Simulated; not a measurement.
# H4Mg2Cr3Eu, a composed functional: a self-consistent calculation at fixed positions

Program: an electronic-structure code (development build), plane waves with its own PAW datasets. The cell is a stack of two films. It was generated, and needn't be a real material.

## Input

Lengths are in Å, energies in eV and positions fractional. Keys for the starting density, mixing and convergence are left out.

```yaml
crystal:
  lattice:
    - [3.294896, 0.009877, 0.006611]
    - [-0.01898, -6.346553, 0.002079]
    - [0.013136, -0.002149, 6.549771]
  atoms:
    - { symbol: H, position: [0.329406, 0.930912, 0.049882] }
    - { symbol: H, position: [0.820908, 0.239623, 0.233653] }
    - { symbol: H, position: [0.319769, 0.928597, 0.409795] }
    - { symbol: H, position: [0.821823, 0.630107, 0.233521] }
    - { symbol: Mg, position: [0.338145, 0.426222, 0.23574] }
    - { symbol: Mg, position: [0.816889, 0.932107, 0.235237] }
    - { symbol: Cr, position: [0.665374, 0.751502, 0.618295] }
    - { symbol: Cr, position: [0.16477, 0.294362, 0.608495] }
    - { symbol: Eu, position: [0.649543, 0.103815, 0.848482] }
    - { symbol: Cr, position: [0.165378, 0.603744, 0.846063] }
kpoints:
  mp_grid: { grid: [6, 3, 3], shift: [0.0, 0.5, 0.0] }
magnetization:
  spin_polarized: false
scf:
  occupations: { method: fermi_dirac }
  lower_state_search: standard
hamiltonian:
  pseudopotentials: { kind: paw }
  xc: { exchange: r2scan, correlation: pbesol }
basis:
  ecutwfc: 500
```

## Result

- Free energy: -22856.1807 eV per cell, -2285.6181 eV per atom (its zero depends on the PAW datasets)
- Energy extrapolated to zero smearing: -22856.0581 eV per cell
- Valence electrons: 83
- k-points at the start of the run: 28
- Spin: not polarised

Electrons near each atom are the smooth valence density's integral over a sphere (radii in Å: H 0.66, Mg 1.40, Cr 1.40, Eu 1.40). The spheres may overlap, only waves up to 11 Å⁻¹ are summed, and the values aren't ionic charges.

| Atom | Electrons |
|---|---|
| H 1 | 0.70 |
| H 2 | 0.67 |
| H 3 | 0.64 |
| H 4 | 0.66 |
| Mg 5 | 8.94 |
| Mg 6 | 9.09 |
| Cr 7 | 13.22 |
| Cr 8 | 13.28 |
| Eu 9 | 15.10 |
| Cr 10 | 13.22 |

Long-wave Fourier components of the smooth valence density, as its integral over the cell times exp(-iG·r), in electrons:

| h k l | d, Å | Re | Im |
|---|---|---|---|
| 0 0 1 | 6.550 | -1.57 | 18.6 |
| 0 1 0 | 6.346 | -0.63 | -0.47 |
| 0 1 1 | 4.559 | 2.80 | -1.95 |
| 0 1 -1 | 4.556 | 3.68 | 1.08 |
| 1 0 0 | 3.295 | -2.11 | 0.34 |
| 0 0 2 | 3.275 | -19.5 | -3.33 |
| 0 2 0 | 3.173 | -3.45 | -2.02 |
| 1 0 1 | 2.948 | 0.37 | -0.01 |
| 1 0 -1 | 2.939 | -2.16 | 0.77 |
| 1 -1 0 | 2.931 | 6.39 | 24.8 |
| 1 1 0 | 2.917 | -15.1 | 23.6 |
| 0 1 2 | 2.911 | 1.23 | 2.30 |
| 0 1 -2 | 2.909 | 0.33 | -3.38 |
| 0 2 1 | 2.857 | 37.7 | -28.4 |

This state isn't known to be the ground state.
